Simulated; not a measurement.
# IAg3S, PBE with spin-orbit coupling: a self-consistent calculation at fixed positions

Program: an electronic-structure code (development build), plane waves with its own PAW datasets. The cell is a crystal's, with a point defect. It was generated, and needn't be a real material.

## Input

Lengths are in Å, energies in eV and positions fractional. Keys for the starting density, mixing and convergence are left out.

```yaml
crystal:
  lattice:
    - [4.822605, -0.036577, -0.088506]
    - [-0.036577, 4.995082, 0.026568]
    - [-0.088506, 0.026568, 4.954366]
  atoms:
    - { symbol: I, position: [0.477115, 0.498078, 0.014177] }
    - { symbol: Ag, position: [0.967488, 0.507048, 0.427609] }
    - { symbol: Ag, position: [0.507679, 0.978916, 0.513511] }
    - { symbol: S, position: [0.474526, 0.501295, 0.545946] }
    - { symbol: Ag, position: [0.985486, 0.987124, 0.003344] }
kpoints:
  mp_grid: { grid: [4, 4, 4], shift: [0.0, 0.0, 0.0] }
magnetization:
  noncollinear: true
  spin_orbit: true
scf:
  occupations: { method: fermi_dirac, width: 0.0771 }
hamiltonian:
  pseudopotentials: { kind: paw_fr }
  xc: pbe
basis:
  ecutwfc: 420
```

## Result

- Free energy: -31193.7741 eV per cell, -6238.7548 eV per atom (its zero depends on the PAW datasets)
- Energy extrapolated to zero smearing: -31193.7583 eV per cell
- Valence electrons: 80
- k-points at the start of the run: 36
- Spin: spinor wavefunctions, with every site's spin moment under 0.01 μB

Electrons near each atom are the smooth valence density's integral over a sphere (radii in Å: I 1.40, Ag 1.40, S 1.32). The spheres may overlap, only waves up to 11 Å⁻¹ are summed, and the values aren't ionic charges.

| Atom | Electrons |
|---|---|
| I 1 | 15.21 |
| Ag 2 | 17.99 |
| Ag 3 | 17.97 |
| S 4 | 5.66 |
| Ag 5 | 17.81 |

Long-wave Fourier components of the smooth valence density, as its integral over the cell times exp(-iG·r), in electrons:

| h k l | d, Å | Re | Im |
|---|---|---|---|
| 0 1 0 | 4.995 | -2.09 | 4.04 |
| 0 0 1 | 4.952 | -4.98 | -6.03 |
| 1 0 0 | 4.820 | -2.00 | 2.85 |
| 0 1 1 | 3.535 | 4.57 | 5.67 |
| 1 0 -1 | 3.518 | 6.14 | 4.32 |
| 0 1 -1 | 3.498 | 4.30 | -8.50 |
| 1 -1 0 | 3.494 | 1.18 | 1.26 |
| 1 1 0 | 3.443 | 0.45 | 1.23 |
| 1 0 1 | 3.393 | 8.37 | -10.2 |
| 1 -1 -1 | 2.901 | 44.0 | -2.24 |
| 1 1 -1 | 2.852 | 42.7 | 2.20 |
| 1 -1 1 | 2.811 | 40.0 | 5.14 |
| 1 1 1 | 2.803 | 40.8 | 9.65 |
| 0 2 0 | 2.497 | 42.1 | 3.83 |

This state isn't known to be the ground state.
